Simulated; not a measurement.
# RbSiH4, r2SCAN: a self-consistent calculation at fixed positions

Program: an electronic-structure code (development build), plane waves with its own PAW datasets. The cell is a known structure type with other elements put in, at an estimated volume. It was generated, and needn't be a real material.

## Input

Lengths are in Å, energies in eV and positions fractional. Keys for the starting density, mixing and convergence are left out.

```yaml
crystal:
  lattice:
    - [2.787802, 2.666482, 0.0]
    - [2.787802, -2.666482, 0.0]
    - [0.0, 0.0, -4.061084]
  atoms:
    - { symbol: Rb, position: [0.0, 0.0, 0.0] }
    - { symbol: Si, position: [0.5, 0.5, 0.5] }
    - { symbol: H, position: [0.501, 0.259, 0.673] }
    - { symbol: H, position: [0.499, 0.741, 0.673] }
    - { symbol: H, position: [0.259, 0.501, 0.327] }
    - { symbol: H, position: [0.741, 0.499, 0.327] }
kpoints:
  mp_grid: { grid: [5, 5, 5], shift: [0.5, 0.5, 0.0] }
magnetization:
  spin_polarized: false
scf:
  occupations: { method: fermi_dirac }
  lower_state_search: "off"
hamiltonian:
  pseudopotentials: { kind: paw }
  xc: r2scan
basis:
  ecutwfc: 500
```

## Result

- Free energy: -3972.8698 eV per cell, -662.1450 eV per atom (its zero depends on the PAW datasets)
- Energy extrapolated to zero smearing: -3972.8373 eV per cell
- Valence electrons: 17
- k-points at the start of the run: 27
- Spin: not polarised

Electrons near each atom are the smooth valence density's integral over a sphere (radii in Å: Rb 1.40, Si 1.40, H 0.66). The spheres may overlap, only waves up to 11 Å⁻¹ are summed, and the values aren't ionic charges.

| Atom | Electrons |
|---|---|
| Rb 1 | 7.59 |
| Si 2 | 5.62 |
| H 3 | 0.98 |
| H 4 | 0.98 |
| H 5 | 0.98 |
| H 6 | 0.98 |

Long-wave Fourier components of the smooth valence density, as its integral over the cell times exp(-iG·r), in electrons:

| h k l | d, Å | Re | Im |
|---|---|---|---|
| 0 0 1 | 4.061 | 2.09 | 0.00 |
| 0 1 0 | 3.854 | 1.75 | 0.00 |
| 1 0 0 | 3.854 | 1.75 | 0.00 |
| 0 1 1 | 2.796 | 5.42 | 1.24 |
| 0 1 -1 | 2.796 | 5.42 | -1.24 |
| 1 0 1 | 2.796 | 5.42 | -1.24 |
| 1 0 -1 | 2.796 | 5.42 | 1.24 |
| 1 1 0 | 2.788 | 4.81 | 0.00 |
| 1 -1 0 | 2.667 | 4.41 | 0.00 |
| 1 1 1 | 2.298 | 2.17 | 0.00 |
| 1 1 -1 | 2.298 | 2.17 | 0.00 |
| 1 -1 1 | 2.229 | 2.09 | 0.00 |
| 1 -1 -1 | 2.229 | 2.09 | 0.00 |
| 0 0 2 | 2.030 | 0.85 | 0.00 |

This state isn't known to be the ground state.
